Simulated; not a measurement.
# ZnAgF3, PBE: a self-consistent calculation at fixed positions

Program: an electronic-structure code (development build), plane waves with its own PAW datasets. The cell is strained, with displaced atoms. It was generated, and needn't be a real material.

## Input

Lengths are in Å, energies in eV and positions fractional. Keys for the starting density, mixing and convergence are left out.

```yaml
crystal:
  lattice:
    - [3.962877, -0.016398, -0.003546]
    - [-0.016398, 3.892575, -0.031036]
    - [-0.003546, -0.031036, 3.844504]
  atoms:
    - { symbol: Zn, position: [0.551666, 0.504437, 0.522857] }
    - { symbol: Ag, position: [0.047569, 0.108621, 0.985687] }
    - { symbol: F, position: [0.483982, 0.538966, 0.041817] }
    - { symbol: F, position: [0.984375, 0.533115, 0.507739] }
    - { symbol: F, position: [0.465818, 0.005539, 0.491868] }
kpoints:
  mp_grid: { grid: [5, 5, 5], shift: [0.0, 0.5, 0.0] }
magnetization:
  spin_polarized: false
scf:
  occupations: { method: fermi_dirac }
  lower_state_search: "off"
hamiltonian:
  pseudopotentials: { kind: paw }
  xc: pbe
basis:
  ecutwfc: 420
```

## Result

- Free energy: -13333.9816 eV per cell, -2666.7963 eV per atom (its zero depends on the PAW datasets)
- Energy extrapolated to zero smearing: -13333.9816 eV per cell
- Valence electrons: 52
- k-points at the start of the run: 63
- Spin: not polarised

Electrons near each atom are the smooth valence density's integral over a sphere (radii in Å: Zn 1.40, Ag 1.40, F 0.96). The spheres may overlap, only waves up to 11 Å⁻¹ are summed, and the values aren't ionic charges.

| Atom | Electrons |
|---|---|
| Zn 1 | 12.55 |
| Ag 2 | 17.79 |
| F 3 | 6.75 |
| F 4 | 6.79 |
| F 5 | 6.73 |

Long-wave Fourier components of the smooth valence density, as its integral over the cell times exp(-iG·r), in electrons:

| h k l | d, Å | Re | Im |
|---|---|---|---|
| 1 0 0 | 3.963 | -0.81 | -2.66 |
| 0 1 0 | 3.892 | -3.78 | -6.49 |
| 0 0 1 | 3.844 | -0.98 | 1.06 |
| 1 -1 0 | 2.788 | 13.7 | 1.01 |
| 1 1 0 | 2.765 | 9.01 | -13.8 |
| 1 0 -1 | 2.762 | 14.0 | -7.76 |
| 0 1 -1 | 2.757 | 11.2 | -7.87 |
| 1 0 1 | 2.757 | 13.5 | -4.15 |
| 0 1 1 | 2.713 | 12.9 | -6.81 |
| 1 -1 1 | 2.268 | 15.6 | 10.5 |
| 1 1 -1 | 2.259 | 11.2 | -6.37 |
| 1 -1 -1 | 2.246 | 14.7 | 8.95 |
| 1 1 1 | 2.231 | 12.8 | -5.68 |
| 2 0 0 | 1.981 | 23.4 | -5.45 |

This state isn't known to be the ground state.
